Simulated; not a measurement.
# I2Zn2O8H2, a composed functional: a self-consistent calculation at fixed positions

Program: an electronic-structure code (development build), plane waves with its own PAW datasets. The cell is strained, with displaced atoms. It was generated, and needn't be a real material.

## Input

Lengths are in Å, energies in eV and positions fractional. Keys for the starting density, mixing and convergence are left out.

```yaml
crystal:
  lattice:
    - [4.685065, 0.051771, 0.02546]
    - [2.280324, -5.622884, -0.032416]
    - [-0.032362, -0.050837, -6.30612]
  atoms:
    - { symbol: I, position: [0.768455, 0.404281, 0.635138] }
    - { symbol: I, position: [0.130234, 0.634612, 0.133543] }
    - { symbol: Zn, position: [0.472132, 0.008359, 0.894818] }
    - { symbol: Zn, position: [0.465137, 0.989694, 0.387422] }
    - { symbol: O, position: [0.689616, 0.115911, 0.652752] }
    - { symbol: O, position: [0.840909, 0.885796, 0.150313] }
    - { symbol: O, position: [0.021072, 0.30479, 0.418388] }
    - { symbol: O, position: [0.325247, 0.705544, 0.913471] }
    - { symbol: O, position: [0.557886, 0.328482, 0.436333] }
    - { symbol: O, position: [0.906518, 0.673378, 0.926721] }
    - { symbol: O, position: [0.24756, 0.167726, 0.148904] }
    - { symbol: O, position: [0.381569, 0.825393, 0.638283] }
    - { symbol: H, position: [0.047151, 0.328354, 0.137402] }
    - { symbol: H, position: [0.361846, 0.674404, 0.640044] }
kpoints:
  mp_grid: { grid: [4, 3, 3], shift: [0.5, 0.5, 0.5] }
magnetization:
  spin_polarized: false
scf:
  occupations: { method: fermi_dirac }
  lower_state_search: "off"
hamiltonian:
  pseudopotentials: { kind: paw }
  xc: { exchange: { rpw86: 0.46, b88: 0.54 }, correlation: lda }
basis:
  ecutwfc: 420
```

## Result

- Free energy: -26594.4496 eV per cell, -1899.6035 eV per atom (its zero depends on the PAW datasets)
- Energy extrapolated to zero smearing: -26594.4118 eV per cell
- Valence electrons: 108
- k-points at the start of the run: 18
- Spin: not polarised

Electrons near each atom are the smooth valence density's integral over a sphere (radii in Å: I 1.40, Zn 1.40, O 0.95, H 0.66). The spheres may overlap, only waves up to 11 Å⁻¹ are summed, and the values aren't ionic charges.

| Atom | Electrons |
|---|---|
| I 1 | 16.20 |
| I 2 | 17.40 |
| Zn 3 | 11.40 |
| Zn 4 | 11.50 |
| O 5 | 5.73 |
| O 6 | 6.03 |
| O 7 | 5.82 |
| O 8 | 5.85 |
| O 9 | 5.85 |
| O 10 | 6.06 |
| O 11 | 5.82 |
| O 12 | 5.89 |
| H 13 | 0.85 |
| H 14 | 1.14 |

Long-wave Fourier components of the smooth valence density, as its integral over the cell times exp(-iG·r), in electrons:

| h k l | d, Å | Re | Im |
|---|---|---|---|
| 0 1 0 | 5.647 | 4.45 | 2.91 |
| 1 0 0 | 4.361 | -9.45 | -1.34 |
| 1 1 0 | 4.293 | -11.8 | -0.45 |
| 0 1 1 | 4.240 | 3.36 | 22.4 |
| 0 1 -1 | 4.174 | 0.72 | 26.5 |
| 1 0 -1 | 3.613 | 26.5 | -4.05 |
| 1 0 1 | 3.560 | -3.74 | -27.2 |
| 1 1 -1 | 3.554 | -24.9 | 8.16 |
| 1 1 1 | 3.543 | 5.05 | 29.3 |
| 0 0 2 | 3.153 | 6.26 | -7.25 |
| 1 -1 0 | 2.966 | -35.8 | -8.62 |
| 1 2 0 | 2.904 | -33.9 | 1.54 |
| 0 2 0 | 2.824 | 2.57 | -0.06 |
| 0 1 2 | 2.772 | -0.69 | 14.5 |

This state isn't known to be the ground state.
